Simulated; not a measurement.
# Au2Sb4Lu2, a composed functional: a self-consistent calculation at fixed positions

Program: an electronic-structure code (development build), plane waves with its own PAW datasets. The cell is a known structure type with other elements put in, then strained and with its atoms displaced. It was generated, and needn't be a real material.

## Input

Lengths are in Å, energies in eV and positions fractional. Keys for the starting density, mixing and convergence are left out.

```yaml
crystal:
  lattice:
    - [4.367517, 0.02726, -0.087405]
    - [0.02726, 4.472112, -0.029557]
    - [-0.205547, -0.069508, 10.436306]
  atoms:
    - { symbol: Au, position: [0.787839, 0.238411, 0.01137] }
    - { symbol: Au, position: [0.219037, 0.788275, 0.0019] }
    - { symbol: Sb, position: [0.263104, 0.274, 0.165859] }
    - { symbol: Sb, position: [0.741478, 0.704766, 0.808691] }
    - { symbol: Lu, position: [0.353922, 0.267583, 0.74734] }
    - { symbol: Lu, position: [0.754495, 0.78259, 0.260586] }
    - { symbol: Sb, position: [0.73175, 0.240756, 0.500569] }
    - { symbol: Sb, position: [0.199191, 0.724652, 0.487593] }
kpoints:
  mp_grid: { grid: [4, 4, 2], shift: [0.5, 0.5, 0.0] }
magnetization:
  spin_polarized: false
scf:
  occupations: { method: fermi_dirac }
  lower_state_search: "off"
hamiltonian:
  pseudopotentials: { kind: paw }
  xc: { exchange: r2scan, correlation: pbesol }
basis:
  ecutwfc: 500
```

## Result

- Free energy: -81902.7346 eV per cell, -10237.8418 eV per atom (its zero depends on the PAW datasets)
- Energy extrapolated to zero smearing: -81902.6956 eV per cell
- Valence electrons: 148
- k-points at the start of the run: 16
- Spin: not polarised

Electrons near each atom are the smooth valence density's integral over a sphere (radii in Å: Au 1.40, Sb 1.40, Lu 1.40). The spheres may overlap, only waves up to 11 Å⁻¹ are summed, and the values aren't ionic charges.

| Atom | Electrons |
|---|---|
| Au 1 | 17.93 |
| Au 2 | 17.87 |
| Sb 3 | 13.27 |
| Sb 4 | 13.26 |
| Lu 5 | 22.80 |
| Lu 6 | 22.69 |
| Sb 7 | 13.09 |
| Sb 8 | 13.09 |

Long-wave Fourier components of the smooth valence density, as its integral over the cell times exp(-iG·r), in electrons:

| h k l | d, Å | Re | Im |
|---|---|---|---|
| 0 0 1 | 10.430 | 18.2 | -1.52 |
| 0 0 2 | 5.215 | -1.66 | -1.13 |
| 0 1 0 | 4.472 | 0.49 | -1.13 |
| 1 0 0 | 4.365 | -4.72 | 4.60 |
| 0 1 -1 | 4.129 | -16.4 | 4.91 |
| 0 1 1 | 4.091 | 23.2 | -10.5 |
| 1 0 -1 | 4.084 | -12.1 | 9.73 |
| 1 0 1 | 3.971 | 19.0 | -16.1 |
| 0 0 3 | 3.477 | -7.66 | -10.5 |
| 0 1 -2 | 3.416 | 25.1 | -1.75 |
| 1 0 -2 | 3.414 | 34.0 | -6.60 |
| 0 1 2 | 3.373 | -16.6 | -2.62 |
| 1 0 2 | 3.284 | 3.91 | -4.84 |
| 1 1 0 | 3.142 | -5.71 | 18.6 |

This state isn't known to be the ground state.
